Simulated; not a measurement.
# Si2SrPd2, r2SCANh: a self-consistent calculation at fixed positions

Program: an electronic-structure code (development build), plane waves with its own PAW datasets. The cell is a known structure type with other elements put in, at an estimated volume. It was generated, and needn't be a real material.

## Input

Lengths are in Å, energies in eV and positions fractional. Keys for the starting density, mixing and convergence are left out.

```yaml
crystal:
  lattice:
    - [0.0, 4.180415, 0.0]
    - [4.180415, 0.0, 0.0]
    - [2.090208, 2.090208, -5.058692]
  atoms:
    - { symbol: Si, position: [0.384, 0.384, 0.232] }
    - { symbol: Si, position: [0.616, 0.616, 0.768] }
    - { symbol: Sr, position: [0.0, 0.0, 0.0] }
    - { symbol: Pd, position: [0.75, 0.25, 0.5] }
    - { symbol: Pd, position: [0.25, 0.75, 0.5] }
kpoints:
  mp_grid: { grid: [3, 3, 2], shift: [0, 0, 0] }
magnetization:
  spin_polarized: false
scf:
  occupations: { method: fermi_dirac }
hamiltonian:
  pseudopotentials: { kind: paw }
  xc: r2scanh
basis:
  ecutwfc: 500
```

## Result

The hybrid ran on the mesh above. Its free energy and density were then corrected to a 5×5×4 mesh, by adding the change that an r2SCAN run showed between the two meshes.

- Free energy: -18807.3042 eV per cell, -3761.4608 eV per atom (its zero depends on the PAW datasets)
- Valence electrons: 54
- k-points at the start of the run: 8
- Spin: not polarised

Electrons near each atom are the smooth valence density's integral over a sphere (radii in Å: Si 1.40, Sr 1.40, Pd 1.40). The spheres may overlap, only waves up to 11 Å⁻¹ are summed, and the values aren't ionic charges.

| Atom | Electrons |
|---|---|
| Si 1 | 3.60 |
| Si 2 | 3.60 |
| Sr 3 | 8.15 |
| Pd 4 | 17.52 |
| Pd 5 | 17.52 |

Long-wave Fourier components of the smooth valence density, as its integral over the cell times exp(-iG·r), in electrons:

| h k l | d, Å | Re | Im |
|---|---|---|---|
| 0 0 1 | 5.059 | -22.8 | 0.00 |
| 1 0 1 | 3.864 | 3.22 | 0.00 |
| 0 1 0 | 3.864 | 3.21 | 0.00 |
| 0 1 1 | 3.864 | 3.22 | 0.00 |
| 1 0 0 | 3.864 | 3.21 | 0.00 |
| 1 -1 0 | 2.956 | -16.5 | 0.00 |
| 1 1 1 | 2.956 | -16.5 | 0.00 |
| 0 1 -1 | 2.625 | 4.57 | 0.00 |
| 1 0 2 | 2.625 | 4.59 | 0.00 |
| 0 1 2 | 2.625 | 4.59 | 0.00 |
| 1 0 -1 | 2.625 | 4.57 | 0.00 |
| 1 -1 1 | 2.552 | 24.0 | 0.00 |
| 1 -1 -1 | 2.552 | 24.0 | 0.00 |
| 1 1 0 | 2.552 | 24.0 | 0.00 |

This state isn't known to be the ground state.
